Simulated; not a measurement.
# RbCdBr3, BLYP: a self-consistent calculation at fixed positions

Program: an electronic-structure code (development build), plane waves with its own PAW datasets. The cell is a known structure type with other elements put in, then strained and with its atoms displaced. It was generated, and needn't be a real material.

## Input

Lengths are in Å, energies in eV and positions fractional. Keys for the starting density, mixing and convergence are left out.

```yaml
crystal:
  lattice:
    - [5.473073, -0.157365, 0.018518]
    - [-0.157365, 5.320076, -0.053713]
    - [0.018518, -0.053713, 5.362957]
  atoms:
    - { symbol: Rb, position: [0.008238, 0.97335, 0.003661] }
    - { symbol: Cd, position: [0.504994, 0.503707, 0.49693] }
    - { symbol: Br, position: [0.012606, 0.491645, 0.470758] }
    - { symbol: Br, position: [0.520254, 0.001042, 0.497787] }
    - { symbol: Br, position: [0.502677, 0.488359, 0.988447] }
kpoints:
  mp_grid: { grid: [4, 4, 4], shift: [0.5, 0.5, 0.0] }
magnetization:
  spin_polarized: false
scf:
  occupations: { method: gaussian, width: 0.2117 }
  lower_state_search: "off"
hamiltonian:
  pseudopotentials: { kind: paw }
  xc: blyp
basis:
  ecutwfc: 420
```

## Result

- Free energy: -19939.8460 eV per cell, -3987.9692 eV per atom (its zero depends on the PAW datasets)
- Energy extrapolated to zero smearing: -19939.8460 eV per cell
- Valence electrons: 50
- k-points at the start of the run: 32
- Spin: not polarised

Electrons near each atom are the smooth valence density's integral over a sphere (radii in Å: Rb 1.40, Cd 1.40, Br 1.40). The spheres may overlap, only waves up to 11 Å⁻¹ are summed, and the values aren't ionic charges.

| Atom | Electrons |
|---|---|
| Rb 1 | 7.43 |
| Cd 2 | 18.69 |
| Br 3 | 6.13 |
| Br 4 | 6.15 |
| Br 5 | 6.15 |

Long-wave Fourier components of the smooth valence density, as its integral over the cell times exp(-iG·r), in electrons:

| h k l | d, Å | Re | Im |
|---|---|---|---|
| 1 0 0 | 5.466 | -15.9 | 0.54 |
| 0 0 1 | 5.362 | -15.8 | -1.16 |
| 0 1 0 | 5.313 | -15.9 | 0.81 |
| 1 -1 0 | 3.925 | 16.6 | -0.61 |
| 1 0 1 | 3.839 | 16.5 | -1.72 |
| 1 0 -1 | 3.816 | 16.6 | -0.05 |
| 0 1 -1 | 3.812 | 16.3 | -0.09 |
| 0 1 1 | 3.737 | 16.2 | 1.00 |
| 1 1 0 | 3.704 | 16.2 | 0.64 |
| 1 -1 1 | 3.196 | 0.10 | -1.47 |
| 1 -1 -1 | 3.139 | -0.30 | -2.39 |
| 1 1 -1 | 3.061 | -0.44 | 0.47 |
| 1 1 1 | 3.033 | -0.55 | 1.36 |
| 2 0 0 | 2.733 | 23.2 | -2.22 |

This state isn't known to be the ground state.
